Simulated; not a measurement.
# Pt4Li2, r2SCAN: a self-consistent calculation at fixed positions

Program: an electronic-structure code (development build), plane waves with its own PAW datasets. The cell is a known structure type with other elements put in, then strained and with its atoms displaced. It was generated, and needn't be a real material.

## Input

Lengths are in Å, energies in eV and positions fractional. Keys for the starting density, mixing and convergence are left out.

```yaml
crystal:
  lattice:
    - [-0.008529, 3.512042, 3.368451]
    - [3.495693, -0.005031, 3.364953]
    - [3.506519, 3.519371, -0.015858]
  atoms:
    - { symbol: Pt, position: [0.433881, 0.584682, 0.480265] }
    - { symbol: Pt, position: [0.028542, 0.514969, 0.422429] }
    - { symbol: Pt, position: [0.479842, 0.513534, 0.964506] }
    - { symbol: Pt, position: [0.476748, 0.960571, 0.574725] }
    - { symbol: Li, position: [0.10515, 0.186729, 0.082535] }
    - { symbol: Li, position: [0.793292, 0.954966, 0.871153] }
kpoints:
  mp_grid: { grid: [5, 5, 5], shift: [0.5, 0.0, 0.5] }
magnetization:
  spin_polarized: false
scf:
  occupations: { method: fermi_dirac }
  lower_state_search: "off"
hamiltonian:
  pseudopotentials: { kind: paw }
  xc: r2scan
basis:
  ecutwfc: 500
```

## Result

- Free energy: -50553.1724 eV per cell, -8425.5287 eV per atom (its zero depends on the PAW datasets)
- Energy extrapolated to zero smearing: -50553.1284 eV per cell
- Valence electrons: 78
- k-points at the start of the run: 63
- Spin: not polarised

Electrons near each atom are the smooth valence density's integral over a sphere (radii in Å: Pt 1.40, Li 1.40). The spheres may overlap, only waves up to 11 Å⁻¹ are summed, and the values aren't ionic charges.

| Atom | Electrons |
|---|---|
| Pt 1 | 17.86 |
| Pt 2 | 17.77 |
| Pt 3 | 18.33 |
| Pt 4 | 18.20 |
| Li 5 | 2.94 |
| Li 6 | 2.97 |

Long-wave Fourier components of the smooth valence density, as its integral over the cell times exp(-iG·r), in electrons:

| h k l | d, Å | Re | Im |
|---|---|---|---|
| 0 0 1 | 4.013 | -20.6 | 1.58 |
| 1 0 0 | 4.002 | -23.3 | -10.6 |
| 0 1 0 | 3.997 | -22.3 | 11.0 |
| 1 1 1 | 3.989 | 22.7 | 5.18 |
| 1 0 1 | 3.518 | -1.34 | -5.69 |
| 0 1 1 | 3.505 | -0.81 | 0.61 |
| 1 1 0 | 3.375 | 0.73 | -2.19 |
| 1 1 2 | 2.484 | -0.89 | 3.69 |
| 1 -1 0 | 2.482 | -1.58 | 13.0 |
| 0 1 -1 | 2.440 | 1.90 | -14.9 |
| 1 0 -1 | 2.438 | 2.90 | 14.3 |
| 2 1 1 | 2.431 | -2.96 | -1.18 |
| 1 2 1 | 2.424 | -3.90 | -3.96 |
| 1 0 2 | 2.116 | -13.2 | 0.66 |

This state isn't known to be the ground state.
